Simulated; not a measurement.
# Co2, r2SCAN: a self-consistent calculation at fixed positions

Program: an electronic-structure code (development build), plane waves with its own PAW datasets. The cell is a known structure type with other elements put in, at an estimated volume. It was generated, and needn't be a real material.

## Input

Lengths are in Å, energies in eV and positions fractional. Keys for the starting density, mixing and convergence are left out.

```yaml
crystal:
  lattice:
    - [1.343781, 2.327495, 0.0]
    - [-1.343781, 2.327495, 0.0]
    - [0.0, 0.0, 4.258626]
  atoms:
    - { symbol: Co, position: [0.33333, 0.33334, 0.25] }
    - { symbol: Co, position: [0.66666, 0.66667, 0.75] }
kpoints:
  mp_grid: { grid: [8, 8, 4], shift: [0.0, 0.0, 0.5] }
magnetization:
  spin_polarized: false
scf:
  occupations: { method: gaussian, width: 0.076 }
  lower_state_search: "off"
hamiltonian:
  pseudopotentials: { kind: paw }
  xc: r2scan
basis:
  ecutwfc: 500
```

## Result

- Free energy: -10260.8614 eV per cell, -5130.4307 eV per atom (its zero depends on the PAW datasets)
- Energy extrapolated to zero smearing: -10260.8442 eV per cell
- Valence electrons: 34
- k-points at the start of the run: 20
- Spin: not polarised

Electrons near each atom are the smooth valence density's integral over a sphere (radii in Å: Co 1.39). The spheres may overlap, only waves up to 11 Å⁻¹ are summed, and the values aren't ionic charges.

| Atom | Electrons |
|---|---|
| Co 1 | 16.51 |
| Co 2 | 16.51 |

Long-wave Fourier components of the smooth valence density, as its integral over the cell times exp(-iG·r), in electrons:

| h k l | d, Å | Re | Im |
|---|---|---|---|
| 1 1 0 | 2.328 | -10.7 | 0.00 |
| 0 1 0 | 2.328 | -10.7 | 0.00 |
| 1 0 0 | 2.328 | -10.7 | 0.00 |
| 0 0 2 | 2.129 | -20.1 | 0.00 |
| 0 1 1 | 2.042 | -16.8 | 0.00 |
| 0 1 -1 | 2.042 | 16.8 | 0.00 |
| 1 0 1 | 2.042 | -16.8 | 0.00 |
| 1 0 -1 | 2.042 | 16.8 | 0.00 |
| 1 1 1 | 2.042 | 16.8 | 0.00 |
| 1 1 -1 | 2.042 | -16.8 | 0.00 |
| 0 1 2 | 1.571 | 7.53 | 0.00 |
| 0 1 -2 | 1.571 | 7.53 | 0.00 |
| 1 0 2 | 1.571 | 7.53 | 0.00 |
| 1 0 -2 | 1.571 | 7.53 | 0.00 |

This state isn't known to be the ground state.
